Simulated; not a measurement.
# Bi2O2Ir2, r2SCAN: a self-consistent calculation at fixed positions

Program: an electronic-structure code (development build), plane waves with its own PAW datasets. The cell is a known structure type with other elements put in, at an estimated volume. It was generated, and needn't be a real material.

## Input

Lengths are in Å, energies in eV and positions fractional. Keys for the starting density, mixing and convergence are left out.

```yaml
crystal:
  lattice:
    - [3.64728999, 0.0, 0.0]
    - [0.0, 3.64728999, 0.0]
    - [0.0, 0.0, 6.91016135]
  atoms:
    - { symbol: Bi, position: [0.0, 0.5, 0.171] }
    - { symbol: Bi, position: [0.5, 0.0, 0.829] }
    - { symbol: O, position: [0.0, 0.0, 0.0] }
    - { symbol: O, position: [0.5, 0.5, 0.0] }
    - { symbol: Ir, position: [0.0, 0.5, 0.65] }
    - { symbol: Ir, position: [0.5, 0.0, 0.35] }
kpoints:
  mp_grid: { grid: [5, 5, 3], shift: [0.5, 0.5, 0.0] }
magnetization:
  spin_polarized: false
scf:
  occupations: { method: methfessel_paxton, width: 0.1804 }
  lower_state_search: "off"
hamiltonian:
  pseudopotentials: { kind: paw }
  xc: r2scan
basis:
  ecutwfc: 500
```

## Result

- Free energy: -49847.2724 eV per cell, -8307.8787 eV per atom (its zero depends on the PAW datasets)
- Energy extrapolated to zero smearing: -49847.2707 eV per cell
- Valence electrons: 76
- k-points at the start of the run: 12
- Spin: not polarised

Electrons near each atom are the smooth valence density's integral over a sphere (radii in Å: Bi 1.40, O 0.95, Ir 1.40). The spheres may overlap, only waves up to 11 Å⁻¹ are summed, and the values aren't ionic charges.

| Atom | Electrons |
|---|---|
| Bi 1 | 13.04 |
| Bi 2 | 13.04 |
| O 3 | 5.86 |
| O 4 | 5.86 |
| Ir 5 | 15.80 |
| Ir 6 | 15.80 |

Long-wave Fourier components of the smooth valence density, as its integral over the cell times exp(-iG·r), in electrons:

| h k l | d, Å | Re | Im |
|---|---|---|---|
| 0 0 1 | 6.910 | 5.63 | 0.00 |
| 0 0 2 | 3.455 | -7.41 | 0.00 |
| 0 1 1 | 3.226 | 0.00 | -2.50 |
| 0 1 -1 | 3.226 | 0.00 | 2.50 |
| 1 0 1 | 3.226 | 0.00 | 2.50 |
| 1 0 -1 | 3.226 | 0.00 | -2.50 |
| 1 1 0 | 2.579 | -21.9 | 0.00 |
| 1 -1 0 | 2.579 | -21.9 | 0.00 |
| 0 1 2 | 2.508 | 0.00 | 26.1 |
| 0 1 -2 | 2.508 | 0.00 | -26.1 |
| 1 0 2 | 2.508 | 0.00 | -26.1 |
| 1 0 -2 | 2.508 | 0.00 | 26.1 |
| 1 1 1 | 2.416 | 11.0 | 0.00 |
| 1 1 -1 | 2.416 | 11.0 | 0.00 |

This state isn't known to be the ground state.
